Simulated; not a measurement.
# CsF6Bi, LDA: a self-consistent calculation at fixed positions

Program: an electronic-structure code (development build), plane waves with its own PAW datasets. The cell is strained, with displaced atoms. It was generated, and needn't be a real material.

## Input

Lengths are in Å, energies in eV and positions fractional. Keys for the starting density, mixing and convergence are left out.

```yaml
crystal:
  lattice:
    - [4.009713, 2.229997, 2.779126]
    - [-4.06494, 2.390052, 2.725674]
    - [0.110998, -4.733558, 2.846606]
  atoms:
    - { symbol: Cs, position: [0.467292, 0.450224, 0.513231] }
    - { symbol: F, position: [0.691429, 0.771386, 0.078946] }
    - { symbol: F, position: [0.081969, 0.688589, 0.828522] }
    - { symbol: F, position: [0.776289, 0.110789, 0.74552] }
    - { symbol: F, position: [0.210623, 0.216154, 0.850394] }
    - { symbol: F, position: [0.926666, 0.291801, 0.211628] }
    - { symbol: F, position: [0.196721, 0.892631, 0.26732] }
    - { symbol: Bi, position: [0.991856, 0.011762, 0.979572] }
kpoints:
  mp_grid: { grid: [4, 4, 4], shift: [0.5, 0.0, 0.5] }
magnetization:
  spin_polarized: false
scf:
  occupations: { method: fermi_dirac }
  lower_state_search: "off"
hamiltonian:
  pseudopotentials: { kind: paw }
  xc: lda
basis:
  ecutwfc: 420
```

## Result

- Free energy: -22352.2003 eV per cell, -2794.0250 eV per atom (its zero depends on the PAW datasets)
- Energy extrapolated to zero smearing: -22352.2003 eV per cell
- Valence electrons: 66
- k-points at the start of the run: 32
- Spin: not polarised

Electrons near each atom are the smooth valence density's integral over a sphere (radii in Å: Cs 1.40, F 0.96, Bi 1.40). The spheres may overlap, only waves up to 11 Å⁻¹ are summed, and the values aren't ionic charges.

| Atom | Electrons |
|---|---|
| Cs 1 | 6.67 |
| F 2 | 6.62 |
| F 3 | 6.68 |
| F 4 | 6.77 |
| F 5 | 6.83 |
| F 6 | 6.70 |
| F 7 | 6.63 |
| Bi 8 | 13.99 |

Long-wave Fourier components of the smooth valence density, as the integral over the cell of the density times exp(-iG·r), in electrons:

| h k l | d, Å | Re | Im |
|---|---|---|---|
| 0 0 1 | 5.453 | 18.8 | 3.49 |
| 0 1 0 | 5.354 | 13.9 | -2.86 |
| 1 0 0 | 5.306 | 19.5 | -0.89 |
| 0 1 -1 | 4.127 | 8.75 | 2.70 |
| 1 -1 0 | 4.035 | 11.9 | 4.18 |
| 1 0 -1 | 3.989 | 15.7 | 1.24 |
| 1 0 1 | 3.640 | 16.6 | 3.94 |
| 0 1 1 | 3.573 | 16.8 | 4.23 |
| 1 1 0 | 3.549 | 12.8 | -1.45 |
| 1 -1 1 | 3.305 | 7.81 | 6.07 |
| 1 1 -1 | 3.212 | 13.0 | -1.89 |
| 1 -1 -1 | 3.185 | 11.5 | 1.43 |
| 1 1 1 | 2.783 | -16.8 | -3.50 |
| 0 0 2 | 2.726 | -7.18 | 4.75 |

This state isn't known to be the ground state.
